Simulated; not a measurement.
# O2Rb2Hg, PBE with spin-orbit coupling: a self-consistent calculation at fixed positions

Program: an electronic-structure code (development build), plane waves with its own PAW datasets. The cell is strained, with displaced atoms. It was generated, and needn't be a real material.

## Input

Lengths are in Å, energies in eV and positions fractional. Keys for the starting density, mixing and convergence are left out.

```yaml
crystal:
  lattice:
    - [-0.092205, 3.978834, 0.11617]
    - [4.002072, -0.092205, 0.018096]
    - [1.923846, 1.743744, -7.069434]
  atoms:
    - { symbol: O, position: [0.128398, 0.156304, 0.72695] }
    - { symbol: O, position: [0.846517, 0.858451, 0.276143] }
    - { symbol: Rb, position: [0.333883, 0.324196, 0.328381] }
    - { symbol: Rb, position: [0.66062, 0.646739, 0.681059] }
    - { symbol: Hg, position: [0.990062, 0.986463, 0.00318] }
kpoints:
  mp_grid: { grid: [5, 5, 3], shift: [0.5, 0.0, 0.0] }
magnetization:
  noncollinear: true
  spin_orbit: true
scf:
  occupations: { method: gaussian, width: 0.1305 }
hamiltonian:
  pseudopotentials: { kind: paw_fr }
  xc: pbe
basis:
  ecutwfc: 420
```

## Result

- Free energy: -21524.7518 eV per cell, -4304.9504 eV per atom (its zero depends on the PAW datasets)
- Energy extrapolated to zero smearing: -21524.7518 eV per cell
- Valence electrons: 50
- k-points at the start of the run: 38
- Spin: spinor wavefunctions, with every site's spin moment under 0.01 μB

Electrons near each atom are the smooth valence density's integral over a sphere (radii in Å: O 0.95, Rb 1.40, Hg 1.40). The spheres may overlap, only waves up to 11 Å⁻¹ are summed, and the values aren't ionic charges.

| Atom | Electrons |
|---|---|
| O 1 | 5.60 |
| O 2 | 5.61 |
| Rb 3 | 7.51 |
| Rb 4 | 7.51 |
| Hg 5 | 18.91 |

Long-wave Fourier components of the smooth valence density, as the integral over the cell of the density times exp(-iG·r), in electrons:

| h k l | d, Å | Re | Im |
|---|---|---|---|
| 0 0 1 | 7.127 | 9.50 | -0.14 |
| 1 0 0 | 3.883 | 15.7 | 1.34 |
| 0 1 0 | 3.861 | 15.1 | 0.45 |
| 0 1 1 | 3.839 | 16.3 | 0.21 |
| 1 0 1 | 3.770 | 15.7 | 1.16 |
| 0 0 2 | 3.564 | -1.82 | -0.01 |
| 1 0 -1 | 3.137 | 13.6 | 0.76 |
| 0 1 -1 | 3.076 | 13.0 | 2.66 |
| 0 1 2 | 3.043 | 13.7 | 1.32 |
| 1 0 2 | 2.964 | 13.0 | -0.51 |
| 1 -1 0 | 2.886 | 28.6 | 0.23 |
| 1 1 1 | 2.754 | 27.2 | 2.24 |
| 1 -1 -1 | 2.707 | 7.09 | 0.00 |
| 1 -1 1 | 2.644 | 6.32 | -0.35 |

This state isn't known to be the ground state.
